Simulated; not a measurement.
# TaCuN2, r2SCAN0: a self-consistent calculation at fixed positions

Program: an electronic-structure code (development build), plane waves with its own PAW datasets. The cell matches entry 4030363 of the Crystallography Open Database, at 1.003 times its volume per atom.

## Input

Lengths are in Å, energies in eV and positions fractional. Keys for the starting density, mixing and convergence are left out.

```yaml
crystal:
  lattice:
    - [3.139335, 0.0, 0.0]
    - [-1.569668, 2.718748, 0.0]
    - [0.0, -1.812496, 5.818852]
  atoms:
    - { symbol: Ta, position: [0.5, 0.0, 0.5] }
    - { symbol: Cu, position: [0.0, 0.0, 0.0] }
    - { symbol: "N", position: [0.119, 0.238, 0.357] }
    - { symbol: "N", position: [0.881, 0.762, 0.643] }
kpoints:
  mp_grid: { grid: [4, 4, 2], shift: [0, 0, 0] }
magnetization:
  spin_polarized: false
scf:
  occupations: { method: fermi_dirac }
hamiltonian:
  pseudopotentials: { kind: paw }
  xc: r2scan0
basis:
  ecutwfc: 500
```

## Result

The hybrid ran on the mesh above. Its free energy and density were then corrected to a 7×7×3 mesh, by adding the change that an r2SCAN run showed between the two meshes.

- Free energy: -17339.6018 eV per cell, -4334.9004 eV per atom (its zero depends on the PAW datasets)
- Valence electrons: 42
- k-points at the start of the run: 14
- Spin: not polarised

Electrons near each atom are the smooth valence density's integral over a sphere (radii in Å: Ta 1.40, Cu 1.40, N 1.02). The spheres may overlap, only waves up to 11 Å⁻¹ are summed, and the values aren't ionic charges.

| Atom | Electrons |
|---|---|
| Ta 1 | 12.11 |
| Cu 2 | 18.37 |
| N 3 | 5.27 |
| N 4 | 5.27 |

Long-wave Fourier components of the smooth valence density, as its integral over the cell times exp(-iG·r), in electrons:

| h k l | d, Å | Re | Im |
|---|---|---|---|
| 0 0 1 | 5.819 | 1.34 | 0.00 |
| 0 0 2 | 2.909 | 19.1 | 0.00 |
| 0 1 -1 | 2.686 | 13.0 | 0.00 |
| 1 0 0 | 2.686 | 13.0 | 0.00 |
| 1 -1 0 | 2.686 | 13.0 | 0.00 |
| 0 1 0 | 2.596 | 19.4 | 0.00 |
| 1 0 -1 | 2.596 | 19.4 | 0.00 |
| 1 -1 1 | 2.596 | 19.4 | 0.00 |
| 0 1 -2 | 2.308 | 11.9 | 0.00 |
| 1 0 1 | 2.308 | 11.9 | 0.00 |
| 1 -1 -1 | 2.308 | 11.9 | 0.00 |
| 0 1 1 | 2.145 | 4.14 | 0.00 |
| 1 0 -2 | 2.145 | 4.14 | 0.00 |
| 1 -1 2 | 2.145 | 4.14 | 0.00 |

This state isn't known to be the ground state.
